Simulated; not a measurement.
# LaGa3, HSE06 with spin-orbit coupling: a self-consistent calculation at fixed positions

Program: an electronic-structure code (development build), plane waves with its own PAW datasets. The cell is a known structure type with other elements put in, then strained and with its atoms displaced. It was generated, and needn't be a real material.

## Input

Lengths are in Å, energies in eV and positions fractional. Keys for the starting density, mixing and convergence are left out.

```yaml
crystal:
  lattice:
    - [4.331711, -0.026257, -0.015456]
    - [-0.026257, 4.388247, -0.020527]
    - [-0.015456, -0.020527, 4.412676]
  atoms:
    - { symbol: La, position: [0.993873, 0.997153, 0.997662] }
    - { symbol: Ga, position: [0.988154, 0.483822, 0.501205] }
    - { symbol: Ga, position: [0.504794, 0.98765, 0.506999] }
    - { symbol: Ga, position: [0.501464, 0.503922, 0.999657] }
kpoints:
  mp_grid: { grid: [3, 3, 2], shift: [0, 0, 0] }
magnetization:
  noncollinear: true
  spin_orbit: true
scf:
  occupations: { method: fermi_dirac }
hamiltonian:
  pseudopotentials: { kind: paw_fr }
  xc: hse06
basis:
  ecutwfc: 420
```

## Result

The hybrid ran on the mesh above. Its free energy and density were then corrected to a 4×4×4 mesh, by adding the change that a PBE run showed between the two meshes.

- Free energy: -17603.5762 eV per cell, -4400.8940 eV per atom (its zero depends on the PAW datasets)
- Valence electrons: 50
- k-points at the start of the run: 10
- Spin: spinor wavefunctions, with every site's spin moment under 0.01 μB

Electrons near each atom are the smooth valence density's integral over a sphere (radii in Å: La 1.40, Ga 1.40). The spheres may overlap, only waves up to 11 Å⁻¹ are summed, and the values aren't ionic charges.

| Atom | Electrons |
|---|---|
| La 1 | 8.41 |
| Ga 2 | 11.96 |
| Ga 3 | 11.96 |
| Ga 4 | 11.97 |

Long-wave Fourier components of the smooth valence density, as its integral over the cell times exp(-iG·r), in electrons:

| h k l | d, Å | Re | Im |
|---|---|---|---|
| 0 0 1 | 4.412 | -4.08 | 0.68 |
| 0 1 0 | 4.388 | -4.08 | 0.12 |
| 1 0 0 | 4.331 | -4.18 | 1.47 |
| 0 1 -1 | 3.126 | -5.04 | 0.15 |
| 1 0 -1 | 3.102 | -5.07 | -0.42 |
| 1 -1 0 | 3.101 | -5.03 | 1.48 |
| 0 1 1 | 3.097 | -5.12 | 0.91 |
| 1 0 1 | 3.080 | -5.13 | -1.01 |
| 1 1 0 | 3.064 | -4.97 | -2.12 |
| 1 -1 1 | 2.539 | 27.3 | -1.29 |
| 1 -1 -1 | 2.535 | 27.3 | -0.56 |
| 1 1 -1 | 2.531 | 27.1 | 2.06 |
| 1 1 1 | 2.503 | 26.9 | 1.32 |
| 0 0 2 | 2.206 | 24.3 | -0.68 |

This state isn't known to be the ground state.
